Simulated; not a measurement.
# O6Sr2CuTe, a composed functional +U: a self-consistent calculation at fixed positions

Program: an electronic-structure code (development build), plane waves with its own PAW datasets. The cell is a slab in vacuum. It was generated, and needn't be a real material.

## Input

Lengths are in Å, energies in eV and positions fractional. Keys for the starting density, mixing and convergence are left out.

```yaml
crystal:
  lattice:
    - [5.315531, 0.0, 0.0]
    - [-2.767869, 4.97715, 0.0]
    - [0.0, 0.0, 21.37719485]
  atoms:
    - { symbol: O, position: [0.23521, 0.258742, 0.41066751] }
    - { symbol: O, position: [0.476486, 0.570631, 0.51277053] }
    - { symbol: O, position: [0.952486, 0.514609, 0.496481] }
    - { symbol: O, position: [0.017678, 0.811567, 0.60238001] }
    - { symbol: O, position: [0.442086, 0.068322, 0.50236971] }
    - { symbol: O, position: [0.720857, 0.690986, 0.40579297] }
    - { symbol: Sr, position: [0.892742, 0.013096, 0.50741434] }
    - { symbol: Sr, position: [0.257988, 0.750619, 0.39761999] }
    - { symbol: Cu, position: [0.257173, 0.662109, 0.56202618] }
    - { symbol: Te, position: [0.606723, 0.397205, 0.45109605] }
kpoints:
  mp_grid: { grid: [4, 4, 1], shift: [0.0, 0.5, 0.0] }
magnetization:
  spin_polarized: true
scf:
  occupations: { method: fermi_dirac }
hamiltonian:
  pseudopotentials: { kind: paw }
  xc: { exchange: { b88: 0.13, pbe: 0.87 }, correlation: lyp }
  hubbard:
    projectors: all-electron-ortho-atomic
    sites: [{ species: Cu, l: d, u_eff: 2.05 }]
efield:
  axis: 3
  dipole_correction: true
  amplitude: -0.077
basis:
  ecutwfc: 420
```

## Result

- Free energy: -24102.3444 eV per cell, -2410.2344 eV per atom (its zero depends on the PAW datasets)
- Energy extrapolated to zero smearing: -24102.3070 eV per cell
- Valence electrons: 91
- k-points at the start of the run: 8
- Spin: collinear
- Total spin moment of the cell: about 1.1 μB

Electrons near each atom are the smooth valence density's integral over a sphere (radii in Å: O 0.95, Sr 1.40, Cu 1.40, Te 1.40). The spheres may overlap, only waves up to 11 Å⁻¹ are summed, and the values aren't ionic charges. The spin moments are the program's own, from other spheres that don't overlap.

| Atom | Electrons | Spin moment, μB |
|---|---|---|
| O 1 | 5.66 | -0.03 |
| O 2 | 5.78 | 0.04 |
| O 3 | 5.74 | 0.01 |
| O 4 | 5.32 | 0.82 |
| O 5 | 5.65 | -0.02 |
| O 6 | 5.83 | -0.02 |
| Sr 7 | 8.08 | 0.00 |
| Sr 8 | 7.99 | 0.00 |
| Cu 9 | 18.76 | 0.21 |
| Te 10 | 15.43 | -0.01 |

Eigenvalues of the Hubbard occupation matrices (spin up; spin down):

- Cu 9 3d: 0.89 0.98 0.99 1.00 1.00; 0.75 0.94 0.98 0.99 1.00

Long-wave Fourier components of the smooth valence density, as its integral over the cell times exp(-iG·r), in electrons:

| h k l | d, Å | Re | Im |
|---|---|---|---|
| 0 0 1 | 21.377 | -82.8 | -5.37 |
| 0 0 2 | 10.689 | 61.3 | 7.92 |
| 0 0 3 | 7.126 | -34.1 | -6.35 |
| 0 0 4 | 5.344 | 9.81 | 1.51 |
| 0 1 0 | 4.977 | -17.4 | 18.6 |
| 0 1 1 | 4.848 | 9.39 | -13.1 |
| 0 1 -1 | 4.848 | 23.0 | -17.5 |
| 1 -1 0 | 4.732 | -4.33 | -5.80 |
| 1 0 0 | 4.646 | -5.63 | -13.4 |
| 1 -1 1 | 4.620 | -0.04 | -1.80 |
| 1 -1 -1 | 4.620 | 8.59 | 11.5 |
| 1 0 1 | 4.540 | 10.9 | 17.0 |
| 1 0 -1 | 4.540 | 1.08 | 5.32 |
| 0 1 2 | 4.512 | 0.09 | 3.40 |

This state isn't known to be the ground state.
